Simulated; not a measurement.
# KMnF3, B3LYP: a self-consistent calculation at fixed positions

Program: an electronic-structure code (development build), plane waves with its own PAW datasets. The cell is a known structure type with other elements put in, at an estimated volume. It was generated, and needn't be a real material.

## Input

Lengths are in Å, energies in eV and positions fractional. Keys for the starting density, mixing and convergence are left out.

```yaml
crystal:
  lattice:
    - [3.964918, 0.0, 0.0]
    - [0.0, 3.964918, 0.0]
    - [0.0, 0.0, 3.964918]
  atoms:
    - { symbol: K, position: [0.5, 0.5, 0.5], spin: 0.0 }
    - { symbol: Mn, position: [0.0, 0.0, 0.0], spin: 4.5 }
    - { symbol: F, position: [0.5, 0.0, 0.0], spin: 0.0 }
    - { symbol: F, position: [0.0, 0.5, 0.0], spin: 0.0 }
    - { symbol: F, position: [0.0, 0.0, 0.5], spin: 0.0 }
kpoints:
  mp_grid: { grid: [3, 3, 3], shift: [0, 0, 0] }
magnetization:
  spin_polarized: true
scf:
  occupations: { method: cold, width: 0.0249 }
hamiltonian:
  pseudopotentials: { kind: paw }
  xc: b3lyp
basis:
  ecutwfc: 420
```

## Result

The hybrid ran on the mesh above. Its free energy and density were then corrected to a 5×5×5 mesh, by adding the change that a BLYP run showed between the two meshes.

- Free energy: -7886.6808 eV per cell, -1577.3362 eV per atom (its zero depends on the PAW datasets)
- Valence electrons: 45
- k-points at the start of the run: 4
- Spin: collinear
- Total spin moment of the cell: about 5.0 μB

Electrons near each atom are the smooth valence density's integral over a sphere (radii in Å: K 1.40, Mn 1.40, F 0.96). The spheres may overlap, only waves up to 11 Å⁻¹ are summed, and the values aren't ionic charges. The spin moments are the program's own, from other spheres that don't overlap.

| Atom | Electrons | Spin moment, μB |
|---|---|---|
| K 1 | 7.87 | 0.00 |
| Mn 2 | 14.89 | 4.10 |
| F 3 | 6.82 | 0.09 |
| F 4 | 6.82 | 0.09 |
| F 5 | 6.82 | 0.09 |

Long-wave Fourier components of the smooth valence density, as its integral over the cell times exp(-iG·r), in electrons:

| h k l | d, Å | Re | Im |
|---|---|---|---|
| 0 0 1 | 3.965 | 11.8 | 0.00 |
| 0 1 0 | 3.965 | 11.8 | 0.00 |
| 1 0 0 | 3.965 | 11.8 | 0.00 |
| 0 1 1 | 2.804 | 9.37 | 0.00 |
| 0 1 -1 | 2.804 | 9.37 | 0.00 |
| 1 0 1 | 2.804 | 9.37 | 0.00 |
| 1 0 -1 | 2.804 | 9.37 | 0.00 |
| 1 1 0 | 2.804 | 9.37 | 0.00 |
| 1 -1 0 | 2.804 | 9.37 | 0.00 |
| 1 1 1 | 2.289 | -8.86 | 0.00 |
| 1 1 -1 | 2.289 | -8.86 | 0.00 |
| 1 -1 1 | 2.289 | -8.86 | 0.00 |
| 1 -1 -1 | 2.289 | -8.86 | 0.00 |
| 0 0 2 | 1.982 | 22.5 | 0.00 |

This state isn't known to be the ground state.
